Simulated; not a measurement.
# Er2V2H8, PBE: a self-consistent calculation at fixed positions

Program: an electronic-structure code (development build), plane waves with its own PAW datasets. The cell is a known structure type with other elements put in, then strained and with its atoms displaced. It was generated, and needn't be a real material.

## Input

Lengths are in Å, energies in eV and positions fractional. Keys for the starting density, mixing and convergence are left out.

```yaml
crystal:
  lattice:
    - [0.004006, 4.915671, 0.043677]
    - [4.845815, 0.004006, 0.047325]
    - [2.372208, 2.411198, -5.410984]
  atoms:
    - { symbol: Er, position: [0.897651, 0.618838, 0.742056] }
    - { symbol: Er, position: [0.124715, 0.386886, 0.262754] }
    - { symbol: V, position: [0.348603, 0.117116, 0.748053] }
    - { symbol: V, position: [0.616137, 0.889147, 0.253413] }
    - { symbol: H, position: [0.717856, 0.346635, 0.581926] }
    - { symbol: H, position: [0.854732, 0.689409, 0.081945] }
    - { symbol: H, position: [0.195019, 0.068906, 0.597997] }
    - { symbol: H, position: [0.578243, 0.213214, 0.087518] }
    - { symbol: H, position: [0.276099, 0.654201, 0.409762] }
    - { symbol: H, position: [0.152555, 0.313859, 0.911384] }
    - { symbol: H, position: [0.813377, 0.946233, 0.405059] }
    - { symbol: H, position: [0.43076, 0.791867, 0.918603] }
kpoints:
  mp_grid: { grid: [4, 4, 4], shift: [0.5, 0.0, 0.5] }
magnetization:
  spin_polarized: false
scf:
  occupations: { method: fermi_dirac }
  lower_state_search: "off"
hamiltonian:
  pseudopotentials: { kind: paw }
  xc: pbe
basis:
  ecutwfc: 420
```

## Result

- Free energy: -30124.4251 eV per cell, -2510.3688 eV per atom (its zero depends on the PAW datasets)
- Energy extrapolated to zero smearing: -30123.7828 eV per cell
- Valence electrons: 78
- k-points at the start of the run: 32
- Spin: not polarised

Electrons near each atom are the smooth valence density's integral over a sphere (radii in Å: Er 1.40, V 1.40, H 0.66). The spheres may overlap, only waves up to 11 Å⁻¹ are summed, and the values aren't ionic charges.

| Atom | Electrons |
|---|---|
| Er 1 | 19.98 |
| Er 2 | 19.99 |
| V 3 | 12.28 |
| V 4 | 12.18 |
| H 5 | 0.68 |
| H 6 | 0.68 |
| H 7 | 0.78 |
| H 8 | 0.73 |
| H 9 | 0.72 |
| H 10 | 0.71 |
| H 11 | 0.70 |
| H 12 | 0.69 |

Long-wave Fourier components of the smooth valence density, as its integral over the cell times exp(-iG·r), in electrons:

| h k l | d, Å | Re | Im |
|---|---|---|---|
| 0 0 1 | 5.455 | -2.77 | 0.02 |
| 1 0 0 | 4.511 | 12.8 | -3.45 |
| 0 1 0 | 4.460 | -10.4 | 0.07 |
| 1 0 1 | 4.452 | -8.71 | 3.80 |
| 0 1 1 | 4.397 | -8.03 | 0.50 |
| 1 1 1 | 3.453 | 4.11 | -0.11 |
| 1 -1 0 | 3.448 | -4.59 | 0.18 |
| 1 1 0 | 2.953 | -44.6 | 1.11 |
| 1 0 -1 | 2.949 | 3.90 | -2.33 |
| 0 1 -1 | 2.936 | 8.14 | 0.18 |
| 1 -1 1 | 2.916 | 44.2 | 0.23 |
| 1 -1 -1 | 2.913 | -44.0 | -1.24 |
| 1 0 2 | 2.899 | -7.17 | 3.13 |
| 1 1 2 | 2.884 | 43.4 | -2.01 |

This state isn't known to be the ground state.
